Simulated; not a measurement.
# P2Sb2O8, r2SCAN: a self-consistent calculation at fixed positions

Program: an electronic-structure code (development build), plane waves with its own PAW datasets. The cell is a known structure type with other elements put in, then strained and with its atoms displaced. It was generated, and needn't be a real material.

## Input

Lengths are in Å, energies in eV and positions fractional. Keys for the starting density, mixing and convergence are left out.

```yaml
crystal:
  lattice:
    - [4.676241, 0.016129, -0.000121]
    - [0.023299, 6.920951, 0.000835]
    - [-0.320672, -0.000467, 5.25998]
  atoms:
    - { symbol: P, position: [0.710608, 0.240823, 0.079418] }
    - { symbol: P, position: [0.289194, 0.725667, 0.907816] }
    - { symbol: Sb, position: [0.21744, 0.246869, 0.673636] }
    - { symbol: Sb, position: [0.80945, 0.757081, 0.308735] }
    - { symbol: O, position: [0.856699, 0.248247, 0.830849] }
    - { symbol: O, position: [0.177184, 0.767355, 0.2032] }
    - { symbol: O, position: [0.391821, 0.249855, 0.048092] }
    - { symbol: O, position: [0.635149, 0.765934, 0.930314] }
    - { symbol: O, position: [0.821501, 0.067405, 0.276855] }
    - { symbol: O, position: [0.178891, 0.569159, 0.712537] }
    - { symbol: O, position: [0.226997, 0.93194, 0.722882] }
    - { symbol: O, position: [0.824022, 0.441919, 0.310693] }
kpoints:
  mp_grid: { grid: [4, 3, 4], shift: [0.5, 0.0, 0.0] }
magnetization:
  spin_polarized: false
scf:
  occupations: { method: gaussian, width: 0.1908 }
  lower_state_search: "off"
hamiltonian:
  pseudopotentials: { kind: paw }
  xc: r2scan
basis:
  ecutwfc: 500
```

## Result

- Free energy: -19064.2932 eV per cell, -1588.6911 eV per atom (its zero depends on the PAW datasets)
- Energy extrapolated to zero smearing: -19064.2932 eV per cell
- Valence electrons: 88
- k-points at the start of the run: 24
- Spin: not polarised

Electrons near each atom are the smooth valence density's integral over a sphere (radii in Å: P 1.39, Sb 1.40, O 0.95). The spheres may overlap, only waves up to 11 Å⁻¹ are summed, and the values aren't ionic charges.

| Atom | Electrons |
|---|---|
| P 1 | 8.36 |
| P 2 | 7.55 |
| Sb 3 | 13.08 |
| Sb 4 | 13.36 |
| O 5 | 6.02 |
| O 6 | 5.88 |
| O 7 | 5.97 |
| O 8 | 5.80 |
| O 9 | 5.81 |
| O 10 | 5.84 |
| O 11 | 5.73 |
| O 12 | 5.63 |

Long-wave Fourier components of the smooth valence density, as the integral over the cell of the density times exp(-iG·r), in electrons:

| h k l | d, Å | Re | Im |
|---|---|---|---|
| 0 1 0 | 6.921 | 1.69 | 0.35 |
| 0 0 1 | 5.260 | 4.72 | 0.06 |
| 1 0 0 | 4.668 | 10.8 | -0.89 |
| 0 1 1 | 4.188 | 16.0 | -1.04 |
| 0 1 -1 | 4.187 | -12.9 | 0.58 |
| 1 1 0 | 3.882 | -7.63 | 0.87 |
| 1 -1 0 | 3.857 | 5.10 | -0.80 |
| 1 0 -1 | 3.602 | -36.1 | 4.34 |
| 0 2 0 | 3.460 | -28.9 | 1.23 |
| 1 0 1 | 3.390 | 16.8 | -1.00 |
| 1 1 -1 | 3.202 | -3.68 | 3.01 |
| 1 -1 -1 | 3.188 | 3.80 | 2.13 |
| 1 1 1 | 3.051 | 15.1 | -1.51 |
| 1 -1 1 | 3.038 | -13.2 | 0.46 |

This state isn't known to be the ground state.
